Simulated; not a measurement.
# TaTe2, r2SCAN: a self-consistent calculation at fixed positions

Program: an electronic-structure code (development build), plane waves with its own PAW datasets. The cell is a known structure type with other elements put in, then strained and with its atoms displaced. It was generated, and needn't be a real material.

## Input

Lengths are in Å, energies in eV and positions fractional. Keys for the starting density, mixing and convergence are left out.

```yaml
crystal:
  lattice:
    - [1.950654, 3.30001, 0.095165]
    - [-1.896644, 3.268827, 0.019106]
    - [0.127078, 0.11023, 6.474536]
  atoms:
    - { symbol: Ta, position: [0.965296, 0.999581, 0.006397] }
    - { symbol: Te, position: [0.319721, 0.342699, 0.251838] }
    - { symbol: Te, position: [0.731427, 0.636676, 0.725253] }
kpoints:
  mp_grid: { grid: [5, 6, 3], shift: [0.0, 0.0, 0.0] }
magnetization:
  spin_polarized: false
scf:
  occupations: { method: fermi_dirac, width: 0.0138 }
  lower_state_search: "off"
hamiltonian:
  pseudopotentials: { kind: paw }
  xc: r2scan
basis:
  ecutwfc: 500
```

## Result

- Free energy: -23934.7649 eV per cell, -7978.2550 eV per atom (its zero depends on the PAW datasets)
- Energy extrapolated to zero smearing: -23934.7643 eV per cell
- Valence electrons: 45
- k-points at the start of the run: 46
- Spin: not polarised

Electrons near each atom are the smooth valence density's integral over a sphere (radii in Å: Ta 1.40, Te 1.40). The spheres may overlap, only waves up to 11 Å⁻¹ are summed, and the values aren't ionic charges.

| Atom | Electrons |
|---|---|
| Ta 1 | 11.14 |
| Te 2 | 14.32 |
| Te 3 | 14.19 |

Long-wave Fourier components of the smooth valence density, as the integral over the cell of the density times exp(-iG·r), in electrons:

| h k l | d, Å | Re | Im |
|---|---|---|---|
| 0 0 1 | 6.468 | 8.61 | -0.60 |
| 1 0 0 | 3.340 | 1.63 | 2.52 |
| 0 1 0 | 3.296 | -4.96 | -0.78 |
| 1 1 0 | 3.283 | -5.09 | 2.78 |
| 0 0 2 | 3.234 | -12.6 | -3.40 |
| 1 0 1 | 3.032 | -11.2 | 2.78 |
| 1 1 1 | 2.968 | 22.0 | 0.81 |
| 0 1 -1 | 2.956 | 22.0 | 0.15 |
| 0 1 1 | 2.917 | -7.26 | -2.11 |
| 1 0 -1 | 2.908 | 23.5 | -2.50 |
| 1 1 -1 | 2.888 | -7.36 | 3.91 |
| 1 0 2 | 2.385 | 11.0 | 0.60 |
| 1 1 2 | 2.344 | 11.2 | 0.89 |
| 0 1 -2 | 2.327 | 11.1 | -0.12 |

This state isn't known to be the ground state.
